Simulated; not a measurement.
# Ga2Na2Sb4K4, r2SCAN with spin-orbit coupling: a self-consistent calculation at fixed positions

Program: an electronic-structure code (development build), plane waves with its own PAW datasets. The cell is a known structure type with other elements put in, then strained and with its atoms displaced. It was generated, and needn't be a real material.

## Input

Lengths are in Å, energies in eV and positions fractional. Keys for the starting density, mixing and convergence are left out.

```yaml
crystal:
  lattice:
    - [0.138101, -0.107163, 6.531274]
    - [6.766337, 0.068745, 0.142675]
    - [3.389433, 7.455616, -3.315593]
  atoms:
    - { symbol: Ga, position: [0.744177, 0.494144, 0.996836] }
    - { symbol: Ga, position: [0.2526, 0.497067, 0.00149] }
    - { symbol: Na, position: [0.254792, 0.997295, 0.002882] }
    - { symbol: Na, position: [0.748954, 0.998179, 0.000558] }
    - { symbol: Sb, position: [0.591954, 0.601325, 0.187306] }
    - { symbol: Sb, position: [0.407705, 0.392712, 0.812564] }
    - { symbol: Sb, position: [0.91134, 0.795354, 0.818649] }
    - { symbol: Sb, position: [0.079954, 0.213062, 0.18503] }
    - { symbol: K, position: [0.827489, 0.420475, 0.65566] }
    - { symbol: K, position: [0.176732, 0.581128, 0.347886] }
    - { symbol: K, position: [0.684055, 0.062372, 0.355883] }
    - { symbol: K, position: [0.322907, 0.935572, 0.647816] }
kpoints:
  mp_grid: { grid: [3, 3, 3], shift: [0.5, 0.0, 0.5] }
magnetization:
  noncollinear: true
  spin_orbit: true
scf:
  occupations: { method: gaussian, width: 0.2059 }
hamiltonian:
  pseudopotentials: { kind: paw_fr }
  xc: r2scan
basis:
  ecutwfc: 500
```

## Result

- Free energy: -42678.4861 eV per cell, -3556.5405 eV per atom (its zero depends on the PAW datasets)
- Energy extrapolated to zero smearing: -42678.4861 eV per cell
- Valence electrons: 140
- k-points at the start of the run: 14
- Spin: spinor wavefunctions, with every site's spin moment under 0.01 μB

Electrons near each atom are the smooth valence density's integral over a sphere (radii in Å: Ga 1.40, Na 1.40, Sb 1.40, K 1.40). The spheres may overlap, only waves up to 11 Å⁻¹ are summed, and the values aren't ionic charges.

| Atom | Electrons |
|---|---|
| Ga 1 | 12.44 |
| Ga 2 | 12.37 |
| Na 3 | 8.41 |
| Na 4 | 8.43 |
| Sb 5 | 13.42 |
| Sb 6 | 13.43 |
| Sb 7 | 13.41 |
| Sb 8 | 13.44 |
| K 9 | 7.87 |
| K 10 | 7.87 |
| K 11 | 7.86 |
| K 12 | 7.86 |

Long-wave Fourier components of the smooth valence density, as the integral over the cell of the density times exp(-iG·r), in electrons:

| h k l | d, Å | Re | Im |
|---|---|---|---|
| 0 0 1 | 7.363 | 43.9 | 0.03 |
| 0 1 1 | 6.195 | -20.3 | 0.06 |
| 0 1 0 | 6.095 | -20.4 | -0.81 |
| 1 0 -1 | 6.040 | -0.64 | 0.86 |
| 1 0 0 | 5.892 | 0.26 | 0.64 |
| 1 1 0 | 4.798 | 1.95 | 0.18 |
| 1 -1 -1 | 4.598 | -2.07 | -0.65 |
| 1 1 -1 | 4.037 | 19.5 | 0.77 |
| 0 1 2 | 4.013 | -3.51 | 0.50 |
| 1 1 1 | 4.003 | -17.5 | -0.64 |
| 1 0 -2 | 3.987 | 0.03 | -0.31 |
| 1 -1 -2 | 3.969 | -18.4 | -1.27 |
| 0 1 -1 | 3.932 | -4.91 | -0.80 |
| 1 0 1 | 3.861 | 0.13 | -0.15 |

This state isn't known to be the ground state.
